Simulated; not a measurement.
# Ce2Pt2Si4, PBE +U: a self-consistent calculation at fixed positions

Program: an electronic-structure code (development build), plane waves with its own PAW datasets. The cell matches entry 1527722 of the Crystallography Open Database, at 0.990 times its volume per atom.

## Input

Lengths are in Å, energies in eV and positions fractional. Keys for the starting density, mixing and convergence are left out.

```yaml
crystal:
  lattice:
    - [2.1369151, 8.33137749, 0.0]
    - [2.1369151, -8.33137749, 0.0]
    - [0.0, 0.0, -4.22399543]
  atoms:
    - { symbol: Ce, position: [0.107, 0.893, 0.75], spin: 1.0 }
    - { symbol: Ce, position: [0.893, 0.107, 0.25], spin: 1.0 }
    - { symbol: Pt, position: [0.316, 0.684, 0.75], spin: 0.0 }
    - { symbol: Pt, position: [0.684, 0.316, 0.25], spin: 0.0 }
    - { symbol: Si, position: [0.749, 0.251, 0.75], spin: 0.0 }
    - { symbol: Si, position: [0.251, 0.749, 0.25], spin: 0.0 }
    - { symbol: Si, position: [0.457, 0.543, 0.75], spin: 0.0 }
    - { symbol: Si, position: [0.543, 0.457, 0.25], spin: 0.0 }
kpoints:
  mp_grid: { grid: [4, 4, 4], shift: [0.5, 0.5, 0.5] }
magnetization:
  spin_polarized: true
scf:
  occupations: { method: fermi_dirac }
hamiltonian:
  pseudopotentials: { kind: paw }
  xc: pbe
  hubbard:
    projectors: all-electron-ortho-atomic
    sites: [{ species: Ce, l: f, u_eff: 4.67 }]
basis:
  ecutwfc: 420
```

## Result

- Free energy: -40746.6628 eV per cell, -5093.3329 eV per atom (its zero depends on the PAW datasets)
- Energy extrapolated to zero smearing: -40746.6098 eV per cell
- Valence electrons: 76
- k-points at the start of the run: 12
- Spin: collinear
- Total spin moment of the cell: about 2.1 μB

Electrons near each atom are the smooth valence density's integral over a sphere (radii in Å: Ce 1.40, Pt 1.40, Si 1.40). The spheres may overlap, only waves up to 11 Å⁻¹ are summed, and the values aren't ionic charges. The spin moments are the program's own, from other spheres that don't overlap.

| Atom | Electrons | Spin moment, μB |
|---|---|---|
| Ce 1 | 9.35 | 0.99 |
| Ce 2 | 9.35 | 0.99 |
| Pt 3 | 17.49 | 0.00 |
| Pt 4 | 17.49 | 0.00 |
| Si 5 | 3.94 | 0.00 |
| Si 6 | 3.94 | 0.00 |
| Si 7 | 3.48 | 0.00 |
| Si 8 | 3.48 | 0.00 |

Long-wave Fourier components of the smooth valence density, as its integral over the cell times exp(-iG·r), in electrons:

| h k l | d, Å | Re | Im |
|---|---|---|---|
| 1 -1 0 | 8.331 | -18.9 | 0.00 |
| 2 -2 0 | 4.166 | -9.02 | 0.00 |
| 0 1 0 | 4.140 | -4.03 | 0.00 |
| 1 0 0 | 4.140 | -4.03 | 0.00 |
| 1 -1 1 | 3.768 | -8.62 | 0.00 |
| 1 -1 -1 | 3.768 | 8.62 | 0.00 |
| 1 -2 0 | 3.387 | 16.1 | 0.00 |
| 2 -1 0 | 3.387 | 16.1 | 0.00 |
| 2 -2 1 | 2.966 | 23.3 | 0.00 |
| 2 -2 -1 | 2.966 | -23.3 | 0.00 |
| 0 1 1 | 2.957 | -23.6 | 0.00 |
| 0 1 -1 | 2.957 | 23.6 | 0.00 |
| 1 0 1 | 2.957 | 23.6 | 0.00 |
| 1 0 -1 | 2.957 | -23.6 | 0.00 |

This state isn't known to be the ground state. An open f shell has many self-consistent states, and a run often ends in a higher one.
